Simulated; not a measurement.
# InMn3N, a composed functional: a self-consistent calculation at fixed positions

Program: an electronic-structure code (development build), plane waves with its own PAW datasets. The cell is a known structure type with other elements put in, then strained and with its atoms displaced. It was generated, and needn't be a real material.

## Input

Lengths are in Å, energies in eV and positions fractional. Keys for the starting density, mixing and convergence are left out.

```yaml
crystal:
  lattice:
    - [3.980474, 0.072723, -0.096432]
    - [0.072723, 4.071986, -0.062533]
    - [-0.096432, -0.062533, 4.198427]
  atoms:
    - { symbol: In, position: [0.997374, 0.978968, 0.005337], spin: 0.0 }
    - { symbol: Mn, position: [0.948797, 0.489426, 0.478639], spin: 4.5 }
    - { symbol: Mn, position: [0.511034, 0.97263, 0.52086], spin: 4.5 }
    - { symbol: Mn, position: [0.497961, 0.483354, 0.023287], spin: 4.5 }
    - { symbol: "N", position: [0.505011, 0.556863, 0.499222], spin: 0.0 }
kpoints:
  mp_grid: { grid: [5, 5, 4], shift: [0, 0, 0] }
magnetization:
  spin_polarized: true
scf:
  occupations: { method: fermi_dirac }
hamiltonian:
  pseudopotentials: { kind: paw }
  xc:
    exchange: pbe
    correlation: pbe
    exx: { coeff: 0.143, omega: 0.186 }
basis:
  ecutwfc: 420
```

## Result

- Free energy: -17678.1795 eV per cell, -3535.6359 eV per atom (its zero depends on the PAW datasets)
- Energy extrapolated to zero smearing: -17678.1445 eV per cell
- Valence electrons: 63
- k-points at the start of the run: 51
- Spin: collinear
- Total spin moment of the cell: about 3.7 μB

Electrons near each atom are the smooth valence density's integral over a sphere (radii in Å: In 1.40, Mn 1.40, N 1.02). The spheres may overlap, only waves up to 11 Å⁻¹ are summed, and the values aren't ionic charges. The spin moments are the program's own, from other spheres that don't overlap.

| Atom | Electrons | Spin moment, μB |
|---|---|---|
| In 1 | 11.71 | -0.06 |
| Mn 2 | 14.90 | -2.87 |
| Mn 3 | 15.06 | 2.73 |
| Mn 4 | 14.48 | 3.35 |
| N 5 | 5.26 | -0.03 |

Long-wave Fourier components of the smooth valence density, as its integral over the cell times exp(-iG·r), in electrons:

| h k l | d, Å | Re | Im |
|---|---|---|---|
| 0 0 1 | 4.194 | -6.59 | -2.18 |
| 0 1 0 | 4.069 | -6.53 | 2.69 |
| 1 0 0 | 3.975 | -7.13 | 4.79 |
| 0 1 -1 | 2.963 | 0.98 | -6.38 |
| 1 0 -1 | 2.954 | 0.83 | -2.70 |
| 1 1 0 | 2.895 | 0.89 | -3.93 |
| 0 1 1 | 2.879 | 0.00 | 1.59 |
| 1 0 1 | 2.821 | 1.31 | -5.30 |
| 1 -1 0 | 2.795 | 0.69 | -0.82 |
| 1 1 -1 | 2.445 | 29.6 | 8.94 |
| 1 -1 -1 | 2.339 | 29.1 | -0.76 |
| 1 1 1 | 2.324 | 28.0 | 5.49 |
| 1 -1 1 | 2.312 | 27.4 | -3.62 |
| 0 0 2 | 2.097 | 30.1 | -2.56 |

This state isn't known to be the ground state.
